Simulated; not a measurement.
# SH, Hartree-Fock: a self-consistent calculation at fixed positions

Program: an electronic-structure code (development build), plane waves with its own PAW datasets. The system is an isolated atom, molecule or cluster in a periodic box.

## Input

Lengths are in Å, energies in eV and positions fractional. Keys for the starting density, mixing and convergence are left out.

```yaml
crystal:
  lattice:
    - [9.210482, 0.0, 0.0]
    - [0.0, 8.291159, 0.0]
    - [0.0, 0.0, 8.344034]
  atoms:
    - { symbol: S, position: [0.433447316, 0.528290383, 0.477872621], spin: 1.0 }
    - { symbol: H, position: [0.566552684, 0.471709617, 0.522127379] }
kpoints:
  mp_grid: { grid: [1, 1, 1], shift: [0, 0, 0] }
magnetization:
  spin_polarized: true
scf:
  occupations: { method: fermi_dirac, width: 0.0957 }
hamiltonian:
  pseudopotentials: { kind: paw }
  xc: hf
basis:
  ecutwfc: 420
```

## Result

- Free energy: -902.9314 eV per cell, -451.4657 eV per atom (its zero depends on the PAW datasets)
- Energy extrapolated to zero smearing: -902.9314 eV per cell
- Valence electrons: 7
- k-points at the start of the run: 1
- Spin: collinear
- Total spin moment of the cell: about 1.0 μB

Electrons near each atom are the smooth valence density's integral over a sphere (radii in Å: S 1.32, H 0.66). The spheres may overlap, only waves up to 11 Å⁻¹ are summed, and the values aren't ionic charges. The spin moments are the program's own, from other spheres that don't overlap.

| Atom | Electrons | Spin moment, μB |
|---|---|---|
| S 1 | 5.13 | 0.14 |
| H 2 | 0.75 | -0.01 |

Long-wave Fourier components of the smooth valence density, as its integral over the cell times exp(-iG·r), in electrons:

| h k l | d, Å | Re | Im |
|---|---|---|---|
| 1 0 0 | 9.210 | -5.86 | -1.92 |
| 0 0 1 | 8.344 | -6.21 | -0.64 |
| 0 1 0 | 8.291 | -6.16 | 0.81 |
| 1 0 1 | 6.184 | 4.94 | 2.23 |
| 1 0 -1 | 6.184 | 5.47 | 1.13 |
| 1 1 0 | 6.162 | 5.51 | 0.97 |
| 1 -1 0 | 6.162 | 4.81 | 2.36 |
| 0 1 1 | 5.881 | 5.72 | -0.16 |
| 0 1 -1 | 5.881 | 5.24 | -1.23 |
| 1 1 1 | 4.957 | -4.89 | -1.38 |
| 1 1 -1 | 4.957 | -4.92 | -0.35 |
| 1 -1 1 | 4.957 | -3.85 | -2.44 |
| 1 -1 -1 | 4.957 | -4.73 | -1.65 |
| 2 0 0 | 4.605 | 3.34 | 2.57 |

This state isn't known to be the ground state.
